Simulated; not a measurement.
# S8Pd2Pr4, PBEsol: a self-consistent calculation at fixed positions

Program: an electronic-structure code (development build), plane waves with its own PAW datasets. The cell is a known structure type with other elements put in, at an estimated volume. It was generated, and needn't be a real material.

## Input

Lengths are in Å, energies in eV and positions fractional. Keys for the starting density, mixing and convergence are left out.

```yaml
crystal:
  lattice:
    - [-5.449237, 0.0, 4.258281]
    - [5.449237, 0.0, 4.258281]
    - [0.0, 6.680333, 4.258281]
  atoms:
    - { symbol: S, position: [0.9917, 0.5503, 0.7518] }
    - { symbol: S, position: [0.3021, 0.7435, 0.2482] }
    - { symbol: S, position: [0.3003, 0.2417, 0.2518] }
    - { symbol: S, position: [0.4935, 0.5521, 0.7482] }
    - { symbol: Pd, position: [0.0, 0.0, 0.0] }
    - { symbol: Pd, position: [0.75, 0.25, 0.5] }
    - { symbol: Pr, position: [0.9299, 0.8355, 0.4446] }
    - { symbol: Pr, position: [0.2801, 0.3745, 0.5554] }
    - { symbol: Pr, position: [0.5855, 0.1799, 0.9446] }
    - { symbol: Pr, position: [0.1245, 0.5301, 0.0554] }
    - { symbol: S, position: [0.7767, 0.1163, 0.2208] }
    - { symbol: S, position: [0.3371, 0.9975, 0.7792] }
    - { symbol: S, position: [0.8663, 0.0267, 0.7208] }
    - { symbol: S, position: [0.7475, 0.5871, 0.2792] }
kpoints:
  mp_grid: { grid: [3, 3, 3], shift: [0.0, 0.0, 0.0] }
magnetization:
  spin_polarized: false
scf:
  occupations: { method: fermi_dirac }
  lower_state_search: "off"
hamiltonian:
  pseudopotentials: { kind: paw }
  xc: pbesol
basis:
  ecutwfc: 420
```

## Result

- Free energy: -48279.0279 eV per cell, -3448.5020 eV per atom (its zero depends on the PAW datasets)
- Energy extrapolated to zero smearing: -48278.3604 eV per cell
- Valence electrons: 136
- k-points at the start of the run: 8
- Spin: not polarised

Electrons near each atom are the smooth valence density's integral over a sphere (radii in Å: S 1.32, Pd 1.40, Pr 1.40). The spheres may overlap, only waves up to 11 Å⁻¹ are summed, and the values aren't ionic charges.

| Atom | Electrons |
|---|---|
| S 1 | 5.31 |
| S 2 | 5.31 |
| S 3 | 5.31 |
| S 4 | 5.31 |
| Pd 5 | 17.28 |
| Pd 6 | 17.28 |
| Pr 7 | 10.40 |
| Pr 8 | 10.40 |
| Pr 9 | 10.40 |
| Pr 10 | 10.40 |
| S 11 | 5.35 |
| S 12 | 5.35 |
| S 13 | 5.35 |
| S 14 | 5.35 |

Long-wave Fourier components of the smooth valence density, as its integral over the cell times exp(-iG·r), in electrons:

| h k l | d, Å | Re | Im |
|---|---|---|---|
| 0 1 0 | 5.997 | 8.28 | -20.0 |
| 0 1 1 | 5.997 | 20.0 | 8.28 |
| 1 0 0 | 5.997 | 20.0 | 8.28 |
| 1 0 1 | 5.997 | 8.28 | -20.0 |
| 1 -1 1 | 4.223 | 1.60 | 0.00 |
| 1 -1 -1 | 4.223 | 1.60 | 0.00 |
| 0 1 2 | 3.711 | 6.03 | -7.59 |
| 0 1 -1 | 3.711 | 7.59 | 6.03 |
| 1 0 2 | 3.711 | 7.59 | 6.03 |
| 1 0 -1 | 3.711 | 6.03 | -7.59 |
| 1 1 0 | 3.591 | 21.5 | 23.3 |
| 1 1 2 | 3.591 | 21.5 | 23.3 |
| 0 2 1 | 3.355 | 28.6 | -5.14 |
| 2 0 1 | 3.355 | 28.6 | -5.14 |

This state isn't known to be the ground state.
